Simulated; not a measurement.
# Mn2Cr4S8, a composed functional: a self-consistent calculation at fixed positions

Program: an electronic-structure code (development build), plane waves with its own PAW datasets. The cell is strained, with displaced atoms. It was generated, and needn't be a real material.

## Input

Lengths are in Å, energies in eV and positions fractional. Keys for the starting density, mixing and convergence are left out.

```yaml
crystal:
  lattice:
    - [0.142731, 5.177776, 5.376765]
    - [5.249997, 0.090459, 5.429037]
    - [5.220433, 5.200484, 0.120023]
  atoms:
    - { symbol: Mn, position: [0.989605, 0.998663, 0.003582] }
    - { symbol: Mn, position: [0.246693, 0.26028, 0.251797] }
    - { symbol: Cr, position: [0.636476, 0.621466, 0.626076] }
    - { symbol: Cr, position: [0.120291, 0.62272, 0.630536] }
    - { symbol: Cr, position: [0.638487, 0.627512, 0.118556] }
    - { symbol: Cr, position: [0.631291, 0.121726, 0.617732] }
    - { symbol: S, position: [0.394157, 0.387319, 0.375338] }
    - { symbol: S, position: [0.421277, 0.859685, 0.864825] }
    - { symbol: S, position: [0.390356, 0.385588, 0.837163] }
    - { symbol: S, position: [0.853456, 0.410827, 0.871933] }
    - { symbol: S, position: [0.831932, 0.390149, 0.38256] }
    - { symbol: S, position: [0.854471, 0.872908, 0.870777] }
    - { symbol: S, position: [0.393929, 0.825316, 0.397666] }
    - { symbol: S, position: [0.866914, 0.860493, 0.409398] }
kpoints:
  mp_grid: { grid: [3, 3, 3], shift: [0.5, 0.5, 0.0] }
magnetization:
  spin_polarized: false
scf:
  occupations: { method: fermi_dirac }
  lower_state_search: "off"
hamiltonian:
  pseudopotentials: { kind: paw }
  xc: { exchange: r2scan, correlation: pbe }
basis:
  ecutwfc: 500
```

## Result

- Free energy: -28582.0593 eV per cell, -2041.5757 eV per atom (its zero depends on the PAW datasets)
- Energy extrapolated to zero smearing: -28581.6918 eV per cell
- Valence electrons: 134
- k-points at the start of the run: 14
- Spin: not polarised

Electrons near each atom are the smooth valence density's integral over a sphere (radii in Å: Mn 1.40, Cr 1.40, S 1.32). The spheres may overlap, only waves up to 11 Å⁻¹ are summed, and the values aren't ionic charges.

| Atom | Electrons |
|---|---|
| Mn 1 | 14.05 |
| Mn 2 | 13.99 |
| Cr 3 | 13.15 |
| Cr 4 | 13.06 |
| Cr 5 | 13.24 |
| Cr 6 | 13.13 |
| S 7 | 5.34 |
| S 8 | 5.35 |
| S 9 | 5.34 |
| S 10 | 5.39 |
| S 11 | 5.40 |
| S 12 | 5.37 |
| S 13 | 5.33 |
| S 14 | 5.39 |

Long-wave Fourier components of the smooth valence density, as the integral over the cell of the density times exp(-iG·r), in electrons:

| h k l | d, Å | Re | Im |
|---|---|---|---|
| 1 1 1 | 6.157 | -6.32 | -6.88 |
| 0 1 0 | 6.014 | -8.43 | 7.56 |
| 0 0 1 | 5.975 | -6.52 | 6.73 |
| 1 0 0 | 5.936 | -6.03 | 11.0 |
| 1 1 0 | 5.340 | -1.38 | 1.60 |
| 0 1 1 | 5.161 | -0.96 | 0.88 |
| 1 0 1 | 5.143 | -0.08 | 0.47 |
| 1 2 1 | 3.773 | 23.6 | -1.20 |
| 2 1 1 | 3.728 | 23.8 | 0.22 |
| 1 1 2 | 3.683 | 23.2 | 0.43 |
| 0 1 -1 | 3.682 | 23.6 | 0.34 |
| 1 0 -1 | 3.652 | 23.4 | 1.22 |
| 1 -1 0 | 3.604 | 23.5 | 0.70 |
| 2 2 1 | 3.247 | 23.2 | -21.5 |

This state isn't known to be the ground state. Spin polarisation was switched off, and a magnetic state may lie much lower.
